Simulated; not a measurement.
# EuF3Rb, r2SCAN +U with spin-orbit coupling: a self-consistent calculation at fixed positions

Program: an electronic-structure code (development build), plane waves with its own PAW datasets. The cell is a known structure type with other elements put in, at an estimated volume. It was generated, and needn't be a real material.

## Input

Lengths are in Å, energies in eV and positions fractional. Keys for the starting density, mixing and convergence are left out.

```yaml
crystal:
  lattice:
    - [4.99849203, 0.0, 0.0]
    - [0.0, 4.99849203, 0.0]
    - [0.0, 0.0, 4.99849203]
  atoms:
    - { symbol: Eu, position: [0.0, 0.0, 0.0] }
    - { symbol: F, position: [0.5, 0.0, 0.0] }
    - { symbol: F, position: [0.0, 0.5, 0.0] }
    - { symbol: F, position: [0.0, 0.0, 0.5] }
    - { symbol: Rb, position: [0.5, 0.5, 0.5] }
kpoints:
  mp_grid: { grid: [4, 4, 4], shift: [0.5, 0.5, 0.5] }
magnetization:
  noncollinear: true
  spin_orbit: true
scf:
  occupations: { method: fermi_dirac, width: 0.0537 }
hamiltonian:
  pseudopotentials: { kind: paw_fr }
  xc: r2scan
  hubbard:
    projectors: all-electron-ortho-atomic
    sites: [{ species: Eu, l: f, u: 7.1, j: 0.81 }]
basis:
  ecutwfc: 500
```

## Result

- Free energy: -14466.5312 eV per cell, -2893.3062 eV per atom (its zero depends on the PAW datasets)
- Energy extrapolated to zero smearing: -14466.4893 eV per cell
- Valence electrons: 47
- k-points at the start of the run: 32 (the crystal's symmetry wasn't imposed)
- Spin: spinor wavefunctions, with every site's spin moment under 0.01 μB

Electrons near each atom are the smooth valence density's integral over a sphere (radii in Å: Eu 1.40, F 0.96, Rb 1.40). The spheres may overlap, only waves up to 11 Å⁻¹ are summed, and the values aren't ionic charges.

| Atom | Electrons |
|---|---|
| Eu 1 | 14.57 |
| F 2 | 6.69 |
| F 3 | 6.69 |
| F 4 | 6.69 |
| Rb 5 | 7.43 |

Eigenvalues of the Hubbard occupation matrices (spin and orbital together):

- Eu 1 4f: 0.00 0.00 0.00 0.00 0.01 0.01 0.31 0.31 1.00 1.00 1.00 1.00 1.00 1.00

Long-wave Fourier components of the smooth valence density, as its integral over the cell times exp(-iG·r), in electrons:

| h k l | d, Å | Re | Im |
|---|---|---|---|
| 0 0 1 | 4.998 | 13.3 | 0.00 |
| 0 1 0 | 4.998 | 13.3 | 0.00 |
| 1 0 0 | 4.998 | 13.3 | 0.00 |
| 0 1 1 | 3.534 | 9.92 | 0.00 |
| 0 1 -1 | 3.534 | 9.92 | 0.00 |
| 1 0 1 | 3.534 | 9.92 | 0.00 |
| 1 0 -1 | 3.534 | 9.92 | 0.00 |
| 1 1 0 | 3.534 | 9.92 | 0.00 |
| 1 -1 0 | 3.534 | 9.92 | 0.00 |
| 1 1 1 | 2.886 | -10.9 | 0.00 |
| 1 1 -1 | 2.886 | -10.9 | 0.00 |
| 1 -1 1 | 2.886 | -10.9 | 0.00 |
| 1 -1 -1 | 2.886 | -10.9 | 0.00 |
| 0 0 2 | 2.499 | 26.1 | 0.00 |

A later search on this cell and these settings reached a state 1426 meV per atom lower, so the state above isn't the ground state.
